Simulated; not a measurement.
# GaC2N, PBE: a self-consistent calculation at fixed positions

Program: an electronic-structure code (development build), plane waves with its own PAW datasets. The cell is a known structure type with other elements put in, at an estimated volume. It was generated, and needn't be a real material.

## Input

Lengths are in Å, energies in eV and positions fractional. Keys for the starting density, mixing and convergence are left out.

```yaml
crystal:
  lattice:
    - [2.829075, 0.0, 0.0]
    - [0.0, 2.800426, 0.0]
    - [0.0, 0.0, 4.014309]
  atoms:
    - { symbol: Ga, position: [0.5, 0.0, 0.124] }
    - { symbol: C, position: [0.0, 0.0, 0.866] }
    - { symbol: C, position: [0.0, 0.5, 0.631] }
    - { symbol: "N", position: [0.5, 0.5, 0.38] }
kpoints:
  mp_grid: { grid: [6, 6, 5], shift: [0.0, 0.0, 0.5] }
magnetization:
  spin_polarized: false
scf:
  occupations: { method: cold, width: 0.0257 }
  lower_state_search: "off"
hamiltonian:
  pseudopotentials: { kind: paw }
  xc: pbe
basis:
  ecutwfc: 420
```

## Result

- Free energy: -4663.5696 eV per cell, -1165.8924 eV per atom (its zero depends on the PAW datasets)
- Energy extrapolated to zero smearing: -4663.5696 eV per cell
- Valence electrons: 26
- k-points at the start of the run: 48
- Spin: not polarised

Electrons near each atom are the smooth valence density's integral over a sphere (radii in Å: Ga 1.40, C 1.06, N 1.02). The spheres may overlap, only waves up to 11 Å⁻¹ are summed, and the values aren't ionic charges.

| Atom | Electrons |
|---|---|
| Ga 1 | 14.60 |
| C 2 | 4.40 |
| C 3 | 3.82 |
| N 4 | 5.24 |

Long-wave Fourier components of the smooth valence density, as its integral over the cell times exp(-iG·r), in electrons:

| h k l | d, Å | Re | Im |
|---|---|---|---|
| 0 0 1 | 4.014 | 4.65 | -5.69 |
| 1 0 0 | 2.829 | -7.80 | 0.00 |
| 0 1 0 | 2.800 | 5.97 | 0.00 |
| 1 0 1 | 2.312 | -3.46 | 9.68 |
| 1 0 -1 | 2.312 | -3.46 | -9.68 |
| 0 1 1 | 2.297 | 9.59 | -3.46 |
| 0 1 -1 | 2.297 | 9.59 | 3.46 |
| 0 0 2 | 2.007 | -0.04 | -4.70 |
| 1 1 0 | 1.990 | -4.72 | 0.00 |
| 1 -1 0 | 1.990 | -4.72 | 0.00 |
| 1 1 1 | 1.783 | -4.49 | 3.27 |
| 1 1 -1 | 1.783 | -4.49 | -3.27 |
| 1 -1 1 | 1.783 | -4.49 | 3.27 |
| 1 -1 -1 | 1.783 | -4.49 | -3.27 |

This state isn't known to be the ground state.
